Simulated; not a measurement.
# PC2SH5, r2SCAN: a self-consistent calculation at fixed positions

Program: an electronic-structure code (development build), plane waves with its own PAW datasets. The system is an isolated atom, molecule or cluster in a periodic box.

## Input

Lengths are in Å, energies in eV and positions fractional. Keys for the starting density, mixing and convergence are left out.

```yaml
crystal:
  lattice:
    - [14.797752, 0.0, 0.0]
    - [0.0, 15.129793, 0.0]
    - [0.0, 0.0, 13.975689]
  atoms:
    - { symbol: P, position: [0.48534982, 0.440634288, 0.584020025] }
    - { symbol: C, position: [0.511724745, 0.534047071, 0.506814712] }
    - { symbol: S, position: [0.617147792, 0.591959896, 0.511390916] }
    - { symbol: C, position: [0.44346705, 0.563699166, 0.453420432] }
    - { symbol: H, position: [0.397193482, 0.447759219, 0.592652888] }
    - { symbol: H, position: [0.491171511, 0.374450052, 0.516187491] }
    - { symbol: H, position: [0.608682545, 0.625549948, 0.594628081] }
    - { symbol: H, position: [0.45646441, 0.621490517, 0.405371919] }
    - { symbol: H, position: [0.382852208, 0.532673882, 0.453454032] }
kpoints:
  mp_grid: { grid: [1, 1, 1], shift: [0.0, 0.0, 0.0] }
magnetization:
  spin_polarized: false
scf:
  occupations: { method: fermi_dirac }
  lower_state_search: "off"
hamiltonian:
  pseudopotentials: { kind: paw }
  xc: r2scan
basis:
  ecutwfc: 500
```

## Result

- Free energy: -2246.4795 eV per cell, -249.6088 eV per atom (its zero depends on the PAW datasets)
- Energy extrapolated to zero smearing: -2246.4795 eV per cell
- Valence electrons: 24
- k-points at the start of the run: 1
- Spin: not polarised

Electrons near each atom are the smooth valence density's integral over a sphere (radii in Å: P 1.39, C 1.06, S 1.32, H 0.66). The spheres may overlap, only waves up to 11 Å⁻¹ are summed, and the values aren't ionic charges.

| Atom | Electrons |
|---|---|
| P 1 | 5.32 |
| C 2 | 4.45 |
| S 3 | 5.75 |
| C 4 | 4.63 |
| H 5 | 0.84 |
| H 6 | 0.77 |
| H 7 | 0.83 |
| H 8 | 0.84 |
| H 9 | 0.98 |

Long-wave Fourier components of the smooth valence density, as its integral over the cell times exp(-iG·r), in electrons:

| h k l | d, Å | Re | Im |
|---|---|---|---|
| 0 1 0 | 15.130 | -20.7 | 4.30 |
| 1 0 0 | 14.798 | -20.8 | 1.55 |
| 0 0 1 | 13.976 | -21.8 | 2.23 |
| 1 1 0 | 10.579 | 16.0 | -4.10 |
| 1 -1 0 | 10.579 | 20.1 | 2.22 |
| 0 1 1 | 10.266 | 20.3 | -6.16 |
| 0 1 -1 | 10.266 | 17.5 | -2.26 |
| 1 0 1 | 10.161 | 18.1 | -3.57 |
| 1 0 -1 | 10.161 | 19.7 | 0.35 |
| 1 1 1 | 8.435 | -15.2 | 5.12 |
| 1 1 -1 | 8.435 | -13.7 | 3.19 |
| 1 -1 1 | 8.435 | -16.4 | 0.40 |
| 1 -1 -1 | 8.435 | -20.3 | -4.60 |
| 0 2 0 | 7.565 | 12.8 | -6.71 |

This state isn't known to be the ground state.
